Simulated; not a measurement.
# Si6Nd3Ni6, revPBE: a self-consistent calculation at fixed positions

Program: an electronic-structure code (development build), plane waves with its own PAW datasets. The cell is a slab in vacuum. It was generated, and needn't be a real material.

## Input

Lengths are in Å, energies in eV and positions fractional. Keys for the starting density, mixing and convergence are left out.

```yaml
crystal:
  lattice:
    - [4.032788, 0.0, 0.0]
    - [2.001111, -5.139872, 0.0]
    - [0.0, 0.0, 27.26514491]
  atoms:
    - { symbol: Si, position: [0.729988, 0.443153, 0.40126646] }
    - { symbol: Si, position: [0.918036, 0.182107, 0.55693262] }
    - { symbol: Si, position: [0.02344, 0.869981, 0.68824666] }
    - { symbol: Si, position: [0.439972, 0.216974, 0.31175334] }
    - { symbol: Si, position: [0.489409, 0.925966, 0.44590903] }
    - { symbol: Si, position: [0.704719, 0.624541, 0.59008127] }
    - { symbol: Nd, position: [0.111622, 0.82121, 0.36314871] }
    - { symbol: Nd, position: [0.227581, 0.521574, 0.49462394] }
    - { symbol: Nd, position: [0.36888, 0.258785, 0.63897072] }
    - { symbol: Ni, position: [0.322323, 0.329499, 0.39726358] }
    - { symbol: Ni, position: [0.550624, 0.917798, 0.53466432] }
    - { symbol: Ni, position: [0.666332, 0.661712, 0.6724364] }
    - { symbol: Ni, position: [0.760333, 0.459217, 0.33535208] }
    - { symbol: Ni, position: [0.920664, 0.124072, 0.46370871] }
    - { symbol: Ni, position: [0.153698, 0.841493, 0.60453616] }
kpoints:
  mp_grid: { grid: [5, 4, 1], shift: [0.5, 0.0, 0.0] }
magnetization:
  spin_polarized: false
scf:
  occupations: { method: fermi_dirac }
  lower_state_search: "off"
hamiltonian:
  pseudopotentials: { kind: paw }
  xc: revpbe
efield:
  axis: 3
  dipole_correction: true
  amplitude: -0.139
basis:
  ecutwfc: 420
```

## Result

- Free energy: -60901.5161 eV per cell, -4060.1011 eV per atom (its zero depends on the PAW datasets)
- Energy extrapolated to zero smearing: -60900.6129 eV per cell
- Valence electrons: 174
- k-points at the start of the run: 11
- Spin: not polarised

Electrons near each atom are the smooth valence density's integral over a sphere (radii in Å: Si 1.40, Nd 1.40, Ni 1.38). The spheres may overlap, only waves up to 11 Å⁻¹ are summed, and the values aren't ionic charges.

| Atom | Electrons |
|---|---|
| Si 1 | 5.20 |
| Si 2 | 3.59 |
| Si 3 | 3.32 |
| Si 4 | 3.15 |
| Si 5 | 3.57 |
| Si 6 | 3.96 |
| Nd 7 | 11.63 |
| Nd 8 | 11.54 |
| Nd 9 | 11.55 |
| Ni 10 | 18.30 |
| Ni 11 | 17.86 |
| Ni 12 | 17.77 |
| Ni 13 | 18.18 |
| Ni 14 | 17.87 |
| Ni 15 | 18.11 |

Long-wave Fourier components of the smooth valence density, as its integral over the cell times exp(-iG·r), in electrons:

| h k l | d, Å | Re | Im |
|---|---|---|---|
| 0 0 1 | 27.265 | -130 | -0.02 |
| 0 0 2 | 13.633 | 35.2 | 2.13 |
| 0 0 3 | 9.088 | 33.7 | -4.72 |
| 0 0 4 | 6.816 | -37.3 | 4.27 |
| 0 0 5 | 5.453 | -0.91 | -0.43 |
| 0 1 0 | 5.140 | -2.53 | 5.19 |
| 0 1 1 | 5.051 | -32.7 | 13.3 |
| 0 1 -1 | 5.051 | 19.6 | -14.9 |
| 0 1 2 | 4.809 | 57.8 | -27.2 |
| 0 1 -2 | 4.809 | -9.86 | 12.6 |
| 0 0 6 | 4.544 | 30.7 | -2.65 |
| 0 1 3 | 4.474 | -54.3 | 24.8 |
| 0 1 -3 | 4.474 | -6.28 | -5.69 |
| 0 1 4 | 4.104 | 29.2 | -8.03 |

This state isn't known to be the ground state.
